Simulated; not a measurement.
# Ga, PBE: a self-consistent calculation at fixed positions

Program: an electronic-structure code (development build), plane waves with its own PAW datasets. The system is an isolated atom, molecule or cluster in a periodic box.

## Input

Lengths are in Å, energies in eV and positions fractional. Keys for the starting density, mixing and convergence are left out.

```yaml
crystal:
  lattice:
    - [10.993227, 0.0, 0.0]
    - [0.0, 10.993227, 0.0]
    - [0.0, 0.0, 10.993227]
  atoms:
    - { symbol: Ga, position: [0.5, 0.5, 0.5], spin: 1.0 }
kpoints:
  mp_grid: { grid: [1, 1, 1], shift: [0.0, 0.0, 0.0] }
magnetization:
  spin_polarized: true
scf:
  occupations: { method: gaussian, width: 0.0162 }
hamiltonian:
  pseudopotentials: { kind: paw }
  xc: pbe
basis:
  ecutwfc: 420
```

## Result

- Free energy: -3780.3943 eV per cell, -3780.3943 eV per atom (its zero depends on the PAW datasets)
- Energy extrapolated to zero smearing: -3780.3943 eV per cell
- Valence electrons: 13
- k-points at the start of the run: 1 (the crystal's symmetry wasn't imposed)
- Spin: collinear
- Total spin moment of the cell: about 1.0 μB

Electrons near each atom are the smooth valence density's integral over a sphere (radii in Å: Ga 1.40). The spheres may overlap, only waves up to 11 Å⁻¹ are summed, and the values aren't ionic charges. The spin moments are the program's own, from other spheres that don't overlap.

| Atom | Electrons | Spin moment, μB |
|---|---|---|
| Ga 1 | 11.49 | 1.00 |

Long-wave Fourier components of the smooth valence density, as its integral over the cell times exp(-iG·r), in electrons:

| h k l | d, Å | Re | Im |
|---|---|---|---|
| 0 0 1 | 10.993 | -12.5 | 0.00 |
| 0 1 0 | 10.993 | -12.5 | 0.00 |
| 1 0 0 | 10.993 | -12.5 | 0.00 |
| 0 1 1 | 7.773 | 12.0 | 0.00 |
| 0 1 -1 | 7.773 | 12.2 | 0.00 |
| 1 0 1 | 7.773 | 11.9 | 0.00 |
| 1 0 -1 | 7.773 | 12.2 | 0.00 |
| 1 1 0 | 7.773 | 11.9 | 0.00 |
| 1 -1 0 | 7.773 | 12.2 | 0.00 |
| 1 1 1 | 6.347 | -11.4 | 0.00 |
| 1 1 -1 | 6.347 | -11.7 | 0.00 |
| 1 -1 1 | 6.347 | -11.8 | 0.00 |
| 1 -1 -1 | 6.347 | -11.8 | 0.00 |
| 0 0 2 | 5.497 | 11.3 | 0.00 |

This state isn't known to be the ground state.
